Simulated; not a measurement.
# Pd4Y2, HSE06: a self-consistent calculation at fixed positions

Program: an electronic-structure code (development build), plane waves with its own PAW datasets. The cell is a known structure type with other elements put in, then strained and with its atoms displaced. It was generated, and needn't be a real material.

## Input

Lengths are in Å, energies in eV and positions fractional. Keys for the starting density, mixing and convergence are left out.

```yaml
crystal:
  lattice:
    - [0.00318, 3.737732, 3.598383]
    - [3.762612, 0.054461, 3.547103]
    - [3.865759, 3.789598, -0.048685]
  atoms:
    - { symbol: Pd, position: [0.635941, 0.601538, 0.64401] }
    - { symbol: Pd, position: [0.115346, 0.604353, 0.634823] }
    - { symbol: Pd, position: [0.622064, 0.605127, 0.166462] }
    - { symbol: Pd, position: [0.635351, 0.14489, 0.588376] }
    - { symbol: "Y", position: [0.982552, 0.980522, 0.992982] }
    - { symbol: "Y", position: [0.194552, 0.234912, 0.277099] }
kpoints:
  mp_grid: { grid: [3, 3, 3], shift: [0, 0, 0] }
magnetization:
  spin_polarized: false
scf:
  occupations: { method: fermi_dirac }
hamiltonian:
  pseudopotentials: { kind: paw }
  xc: hse06
basis:
  ecutwfc: 420
```

## Result

The hybrid ran on the mesh above. Its free energy and density were then corrected to a 4×4×4 mesh, by adding the change that a PBE run showed between the two meshes.

- Free energy: -35607.0683 eV per cell, -5934.5114 eV per atom (its zero depends on the PAW datasets)
- Valence electrons: 94
- k-points at the start of the run: 14
- Spin: not polarised

Electrons near each atom are the smooth valence density's integral over a sphere (radii in Å: Pd 1.40, Y 1.40). The spheres may overlap, only waves up to 11 Å⁻¹ are summed, and the values aren't ionic charges.

| Atom | Electrons |
|---|---|
| Pd 1 | 17.67 |
| Pd 2 | 17.67 |
| Pd 3 | 17.76 |
| Pd 4 | 17.81 |
| Y 5 | 8.93 |
| Y 6 | 9.00 |

Long-wave Fourier components of the smooth valence density, as its integral over the cell times exp(-iG·r), in electrons:

| h k l | d, Å | Re | Im |
|---|---|---|---|
| 0 0 1 | 4.363 | -17.6 | 10.5 |
| 1 1 1 | 4.287 | -14.4 | -12.2 |
| 1 0 0 | 4.287 | -8.88 | 16.2 |
| 0 1 0 | 4.207 | -17.7 | 8.54 |
| 0 1 1 | 3.810 | 1.63 | 1.42 |
| 1 0 1 | 3.735 | 2.95 | -0.13 |
| 1 1 0 | 3.596 | 3.35 | -1.56 |
| 1 1 2 | 2.706 | 9.34 | 11.1 |
| 1 0 -1 | 2.651 | 8.26 | -4.15 |
| 1 -1 0 | 2.631 | 8.36 | -2.14 |
| 2 1 1 | 2.592 | 7.67 | 2.06 |
| 0 1 -1 | 2.589 | 9.21 | 5.84 |
| 1 2 1 | 2.581 | 7.65 | 5.64 |
| 0 1 2 | 2.317 | 22.2 | 11.9 |

This state isn't known to be the ground state.
